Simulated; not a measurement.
# Rb2N2F6, PBE: a self-consistent calculation at fixed positions

Program: an electronic-structure code (development build), plane waves with its own PAW datasets. The cell is a known structure type with other elements put in, then strained and with its atoms displaced. It was generated, and needn't be a real material.

## Input

Lengths are in Å, energies in eV and positions fractional. Keys for the starting density, mixing and convergence are left out.

```yaml
crystal:
  lattice:
    - [5.97331, 0.077087, 0.14745]
    - [0.067921, 5.584581, -0.078118]
    - [0.125751, -0.075612, 4.983296]
  atoms:
    - { symbol: Rb, position: [0.000983, 0.500647, 0.57235] }
    - { symbol: Rb, position: [0.500615, 0.013172, 0.41165] }
    - { symbol: "N", position: [0.990307, 0.005263, 0.012549] }
    - { symbol: "N", position: [0.494063, 0.516582, 0.97867] }
    - { symbol: F, position: [0.182551, 0.005477, 0.894966] }
    - { symbol: F, position: [0.811158, 0.994721, 0.872051] }
    - { symbol: F, position: [0.692718, 0.493126, 0.129176] }
    - { symbol: F, position: [0.320008, 0.493546, 0.112691] }
    - { symbol: F, position: [0.984275, 0.99368, 0.24265] }
    - { symbol: F, position: [0.491772, 0.507519, 0.760623] }
kpoints:
  mp_grid: { grid: [3, 3, 4], shift: [0.0, 0.0, 0.5] }
magnetization:
  spin_polarized: false
scf:
  occupations: { method: gaussian, width: 0.0296 }
  lower_state_search: "off"
hamiltonian:
  pseudopotentials: { kind: paw }
  xc: pbe
basis:
  ecutwfc: 420
```

## Result

- Free energy: -12127.8853 eV per cell, -1212.7885 eV per atom (its zero depends on the PAW datasets)
- Energy extrapolated to zero smearing: -12127.8843 eV per cell
- Valence electrons: 70
- k-points at the start of the run: 18
- Spin: not polarised

Electrons near each atom are the smooth valence density's integral over a sphere (radii in Å: Rb 1.40, N 1.02, F 0.96). The spheres may overlap, only waves up to 11 Å⁻¹ are summed, and the values aren't ionic charges.

| Atom | Electrons |
|---|---|
| Rb 1 | 7.46 |
| Rb 2 | 7.46 |
| N 3 | 7.41 |
| N 4 | 7.70 |
| F 5 | 7.01 |
| F 6 | 6.93 |
| F 7 | 6.79 |
| F 8 | 7.10 |
| F 9 | 7.26 |
| F 10 | 7.43 |

Long-wave Fourier components of the smooth valence density, as its integral over the cell times exp(-iG·r), in electrons:

| h k l | d, Å | Re | Im |
|---|---|---|---|
| 1 0 0 | 5.966 | -0.01 | 0.83 |
| 0 1 0 | 5.581 | -0.09 | -0.18 |
| 0 0 1 | 4.977 | 16.5 | -0.70 |
| 1 1 0 | 4.130 | 17.3 | 1.14 |
| 1 -1 0 | 4.024 | 17.9 | 1.14 |
| 1 0 1 | 3.920 | 0.62 | -1.52 |
| 0 1 -1 | 3.772 | 1.03 | 1.70 |
| 1 0 -1 | 3.730 | -1.21 | 0.62 |
| 0 1 1 | 3.660 | -0.37 | -1.01 |
| 1 -1 1 | 3.218 | 19.8 | 1.61 |
| 1 1 1 | 3.198 | 20.8 | -0.48 |
| 1 1 -1 | 3.159 | 20.9 | -0.98 |
| 1 -1 -1 | 3.047 | 22.3 | 0.15 |
| 2 0 0 | 2.983 | 10.2 | 2.38 |

This state isn't known to be the ground state.
